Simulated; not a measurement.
# Ir2Hg6, a composed functional +U: a self-consistent calculation at fixed positions

Program: an electronic-structure code (development build), plane waves with its own PAW datasets. The cell is a known structure type with other elements put in, at an estimated volume. It was generated, and needn't be a real material.

## Input

Lengths are in Å, energies in eV and positions fractional. Keys for the starting density, mixing and convergence are left out.

```yaml
crystal:
  lattice:
    - [5.762048, 0.0, 0.0]
    - [0.0, 5.762048, 0.0]
    - [0.0, 0.0, 5.762048]
  atoms:
    - { symbol: Ir, position: [0.0, 0.0, 0.0] }
    - { symbol: Ir, position: [0.5, 0.5, 0.5] }
    - { symbol: Hg, position: [0.25, 0.0, 0.5] }
    - { symbol: Hg, position: [0.5, 0.75, 0.0] }
    - { symbol: Hg, position: [0.75, 0.0, 0.5] }
    - { symbol: Hg, position: [0.5, 0.25, 0.0] }
    - { symbol: Hg, position: [0.0, 0.5, 0.75] }
    - { symbol: Hg, position: [0.0, 0.5, 0.25] }
kpoints:
  mp_grid: { grid: [3, 3, 3], shift: [0.5, 0.5, 0.5] }
magnetization:
  spin_polarized: false
scf:
  occupations: { method: fermi_dirac, width: 0.015 }
  lower_state_search: "off"
hamiltonian:
  pseudopotentials: { kind: paw }
  xc: { exchange: { b88: 0.2, pbe: 0.8 }, correlation: pbe }
  hubbard:
    projectors: all-electron-ortho-atomic
    sites: [{ species: Ir, l: d, u_eff: 0.8 }]
basis:
  ecutwfc: 420
```

## Result

- Free energy: -106811.1017 eV per cell, -13351.3877 eV per atom (its zero depends on the PAW datasets)
- Energy extrapolated to zero smearing: -106811.0923 eV per cell
- Valence electrons: 154
- k-points at the start of the run: 4
- Spin: not polarised

Electrons near each atom are the smooth valence density's integral over a sphere (radii in Å: Ir 1.40, Hg 1.40). The spheres may overlap, only waves up to 11 Å⁻¹ are summed, and the values aren't ionic charges.

| Atom | Electrons |
|---|---|
| Ir 1 | 15.52 |
| Ir 2 | 15.52 |
| Hg 3 | 18.47 |
| Hg 4 | 18.47 |
| Hg 5 | 18.47 |
| Hg 6 | 18.47 |
| Hg 7 | 18.47 |
| Hg 8 | 18.47 |

Eigenvalues of the Hubbard occupation matrices (for one spin):

- Ir 1 5d: 0.79 0.79 0.89 0.89 0.89
- Ir 2 5d: 0.79 0.79 0.89 0.89 0.89

Long-wave Fourier components of the smooth valence density, as its integral over the cell times exp(-iG·r), in electrons:

| h k l | d, Å | Re | Im |
|---|---|---|---|
| 0 1 1 | 4.074 | -5.28 | 0.00 |
| 0 1 -1 | 4.074 | -5.28 | 0.00 |
| 1 0 1 | 4.074 | -5.28 | 0.00 |
| 1 0 -1 | 4.074 | -5.28 | 0.00 |
| 1 1 0 | 4.074 | -5.28 | 0.00 |
| 1 -1 0 | 4.074 | -5.28 | 0.00 |
| 0 0 2 | 2.881 | 43.2 | 0.00 |
| 0 2 0 | 2.881 | 43.2 | 0.00 |
| 2 0 0 | 2.881 | 43.2 | 0.00 |
| 0 1 2 | 2.577 | 43.3 | 0.00 |
| 0 1 -2 | 2.577 | 43.3 | 0.00 |
| 0 2 1 | 2.577 | -43.3 | 0.00 |
| 0 2 -1 | 2.577 | -43.3 | 0.00 |
| 1 0 2 | 2.577 | -43.3 | 0.00 |

This state isn't known to be the ground state.
